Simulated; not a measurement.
# Cs2YCl6Na, HSE06: a self-consistent calculation at fixed positions

Program: an electronic-structure code (development build), plane waves with its own PAW datasets. The cell matches entry 4344487 of the Crystallography Open Database, at 1.044 times its volume per atom.

## Input

Lengths are in Å, energies in eV and positions fractional. Keys for the starting density, mixing and convergence are left out.

```yaml
crystal:
  lattice:
    - [0.0, 5.447449, 5.447449]
    - [5.447449, 0.0, 5.447449]
    - [5.447449, 5.447449, 0.0]
  atoms:
    - { symbol: Cs, position: [0.25, 0.25, 0.25] }
    - { symbol: Cs, position: [0.75, 0.75, 0.75] }
    - { symbol: "Y", position: [0.0, 0.0, 0.0] }
    - { symbol: Cl, position: [0.7561, 0.2439, 0.2439] }
    - { symbol: Cl, position: [0.2439, 0.7561, 0.2439] }
    - { symbol: Cl, position: [0.2439, 0.7561, 0.7561] }
    - { symbol: Cl, position: [0.7561, 0.2439, 0.7561] }
    - { symbol: Cl, position: [0.2439, 0.2439, 0.7561] }
    - { symbol: Cl, position: [0.7561, 0.7561, 0.2439] }
    - { symbol: Na, position: [0.5, 0.5, 0.5] }
kpoints:
  mp_grid: { grid: [2, 2, 2], shift: [0, 0, 0] }
magnetization:
  spin_polarized: false
scf:
  occupations: { method: fermi_dirac, width: 0.0157 }
hamiltonian:
  pseudopotentials: { kind: paw }
  xc: hse06
basis:
  ecutwfc: 420
```

## Result

The hybrid ran on the mesh above. Its free energy and density were then corrected to a 3×3×3 mesh, by adding the change that a PBE run showed between the two meshes.

- Free energy: -23192.5585 eV per cell, -2319.2558 eV per atom (its zero depends on the PAW datasets)
- Valence electrons: 80
- k-points at the start of the run: 3
- Spin: not polarised

Electrons near each atom are the smooth valence density's integral over a sphere (radii in Å: Cs 1.40, Y 1.40, Cl 1.28, Na 1.40). The spheres may overlap, only waves up to 11 Å⁻¹ are summed, and the values aren't ionic charges.

| Atom | Electrons |
|---|---|
| Cs 1 | 6.67 |
| Cs 2 | 6.67 |
| Y 3 | 8.73 |
| Cl 4 | 6.26 |
| Cl 5 | 6.26 |
| Cl 6 | 6.26 |
| Cl 7 | 6.26 |
| Cl 8 | 6.26 |
| Cl 9 | 6.26 |
| Na 10 | 8.24 |

Long-wave Fourier components of the smooth valence density, as its integral over the cell times exp(-iG·r), in electrons:

| h k l | d, Å | Re | Im |
|---|---|---|---|
| 0 1 0 | 6.290 | 2.03 | 0.00 |
| 1 0 0 | 6.290 | 2.03 | 0.00 |
| 1 1 1 | 6.290 | 2.03 | 0.00 |
| 0 0 1 | 6.290 | 2.03 | 0.00 |
| 0 1 1 | 5.447 | 15.4 | 0.00 |
| 1 0 1 | 5.447 | 15.4 | 0.00 |
| 1 1 0 | 5.447 | 15.4 | 0.00 |
| 1 -1 0 | 3.852 | 13.2 | 0.00 |
| 1 2 1 | 3.852 | 13.2 | 0.00 |
| 2 1 1 | 3.852 | 13.2 | 0.00 |
| 0 1 -1 | 3.852 | 13.2 | 0.00 |
| 1 0 -1 | 3.852 | 13.2 | 0.00 |
| 1 1 2 | 3.852 | 13.2 | 0.00 |
| 0 2 1 | 3.285 | -1.51 | 0.00 |

This state isn't known to be the ground state.
